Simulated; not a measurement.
# Cl4Cd2, a composed functional: a self-consistent calculation at fixed positions

Program: an electronic-structure code (development build), plane waves with its own PAW datasets. The cell is a known structure type with other elements put in, at an estimated volume. It was generated, and needn't be a real material.

## Input

Lengths are in Å, energies in eV and positions fractional. Keys for the starting density, mixing and convergence are left out.

```yaml
crystal:
  lattice:
    - [0.0, 0.0, 5.643167]
    - [5.705785, 0.0, 0.0]
    - [2.852892, 5.29391, -2.821583]
  atoms:
    - { symbol: Cl, position: [0.11171, 0.09529, 0.22342] }
    - { symbol: Cl, position: [0.88829, 0.90471, 0.77658] }
    - { symbol: Cl, position: [0.38829, 0.31871, 0.77658] }
    - { symbol: Cl, position: [0.61171, 0.68129, 0.22342] }
    - { symbol: Cd, position: [0.25, 0.0, 0.0] }
    - { symbol: Cd, position: [0.75, 0.0, 0.0] }
kpoints:
  mp_grid: { grid: [2, 2, 2], shift: [0, 0, 0] }
magnetization:
  spin_polarized: false
scf:
  occupations: { method: gaussian, width: 0.0155 }
hamiltonian:
  pseudopotentials: { kind: paw }
  xc:
    exchange: pbe
    correlation: pbe
    exx: { coeff: 0.246, omega: 0.292 }
basis:
  ecutwfc: 420
```

## Result

The hybrid ran on the mesh above. Its free energy and density were then corrected to a 4×4×4 mesh, by adding the change that a PBE run showed between the two meshes.

- Free energy: -20838.1830 eV per cell, -3473.0305 eV per atom (its zero depends on the PAW datasets)
- Valence electrons: 68
- k-points at the start of the run: 5
- Spin: not polarised

Electrons near each atom are the smooth valence density's integral over a sphere (radii in Å: Cl 1.28, Cd 1.40). The spheres may overlap, only waves up to 11 Å⁻¹ are summed, and the values aren't ionic charges.

| Atom | Electrons |
|---|---|
| Cl 1 | 6.53 |
| Cl 2 | 6.53 |
| Cl 3 | 6.53 |
| Cl 4 | 6.53 |
| Cd 5 | 19.64 |
| Cd 6 | 19.64 |

Long-wave Fourier components of the smooth valence density, as its integral over the cell times exp(-iG·r), in electrons:

| h k l | d, Å | Re | Im |
|---|---|---|---|
| 0 0 1 | 5.294 | 38.1 | 0.00 |
| 0 1 0 | 5.023 | 38.4 | 0.00 |
| 0 1 1 | 5.023 | 38.4 | 0.00 |
| 1 1 -1 | 3.198 | 14.6 | 0.00 |
| 1 -1 -2 | 3.198 | -14.6 | 0.00 |
| 1 1 1 | 3.198 | -14.6 | 0.00 |
| 1 -1 0 | 3.198 | 14.6 | 0.00 |
| 0 1 2 | 3.002 | 25.0 | 0.00 |
| 0 1 -1 | 3.002 | 25.0 | 0.00 |
| 0 2 1 | 2.853 | 15.0 | 0.00 |
| 2 0 -1 | 2.822 | -12.8 | 0.00 |
| 0 0 2 | 2.647 | 13.9 | 0.00 |
| 0 2 0 | 2.511 | 22.0 | 0.00 |
| 0 2 2 | 2.511 | 22.0 | 0.00 |

This state isn't known to be the ground state.
